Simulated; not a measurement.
# TiNaO3, HSE06: a self-consistent calculation at fixed positions

Program: an electronic-structure code (development build), plane waves with its own PAW datasets. The cell is a known structure type with other elements put in, at an estimated volume. It was generated, and needn't be a real material.

## Input

Lengths are in Å, energies in eV and positions fractional. Keys for the starting density, mixing and convergence are left out.

```yaml
crystal:
  lattice:
    - [3.85536604, 0.0, 0.0]
    - [0.0, 3.85536604, 0.0]
    - [0.0, 0.0, 3.85536604]
  atoms:
    - { symbol: Ti, position: [0.5, 0.5, 0.5], spin: 1.0 }
    - { symbol: Na, position: [0.0, 0.0, 0.0], spin: 0.0 }
    - { symbol: O, position: [0.5, 0.5, 0.0], spin: 0.0 }
    - { symbol: O, position: [0.0, 0.5, 0.5], spin: 0.0 }
    - { symbol: O, position: [0.5, 0.0, 0.5], spin: 0.0 }
kpoints:
  mp_grid: { grid: [5, 5, 5], shift: [0, 0, 0] }
magnetization:
  spin_polarized: true
scf:
  occupations: { method: cold, width: 0.0159 }
hamiltonian:
  pseudopotentials: { kind: paw }
  xc: hse06
basis:
  ecutwfc: 420
```

## Result

- Free energy: -5690.5870 eV per cell, -1138.1174 eV per atom (its zero depends on the PAW datasets)
- Energy extrapolated to zero smearing: -5690.5870 eV per cell
- Valence electrons: 39
- k-points at the start of the run: 10
- Spin: collinear
- Total spin moment of the cell: about 1.0 μB

Electrons near each atom are the smooth valence density's integral over a sphere (radii in Å: Ti 1.40, Na 1.40, O 0.95). The spheres may overlap, only waves up to 11 Å⁻¹ are summed, and the values aren't ionic charges. The spin moments are the program's own, from other spheres that don't overlap.

| Atom | Electrons | Spin moment, μB |
|---|---|---|
| Ti 1 | 12.16 | -0.10 |
| Na 2 | 8.24 | -0.01 |
| O 3 | 5.71 | 0.25 |
| O 4 | 5.66 | 0.42 |
| O 5 | 5.67 | 0.41 |

Long-wave Fourier components of the smooth valence density, as its integral over the cell times exp(-iG·r), in electrons:

| h k l | d, Å | Re | Im |
|---|---|---|---|
| 0 0 1 | 3.855 | -6.08 | 0.00 |
| 0 1 0 | 3.855 | -6.26 | 0.00 |
| 1 0 0 | 3.855 | -6.26 | 0.00 |
| 0 1 1 | 2.726 | 8.73 | 0.00 |
| 0 1 -1 | 2.726 | 8.73 | 0.00 |
| 1 0 1 | 2.726 | 8.74 | 0.00 |
| 1 0 -1 | 2.726 | 8.74 | 0.00 |
| 1 1 0 | 2.726 | 8.74 | 0.00 |
| 1 -1 0 | 2.726 | 8.74 | 0.00 |
| 1 1 1 | 2.226 | 10.7 | 0.00 |
| 1 1 -1 | 2.226 | 10.7 | 0.00 |
| 1 -1 1 | 2.226 | 10.7 | 0.00 |
| 1 -1 -1 | 2.226 | 10.7 | 0.00 |
| 0 0 2 | 1.928 | 18.2 | 0.00 |

This state isn't known to be the ground state. A hybrid can settle in a wrong state on a partly filled d or f shell, so these values are doubtful.
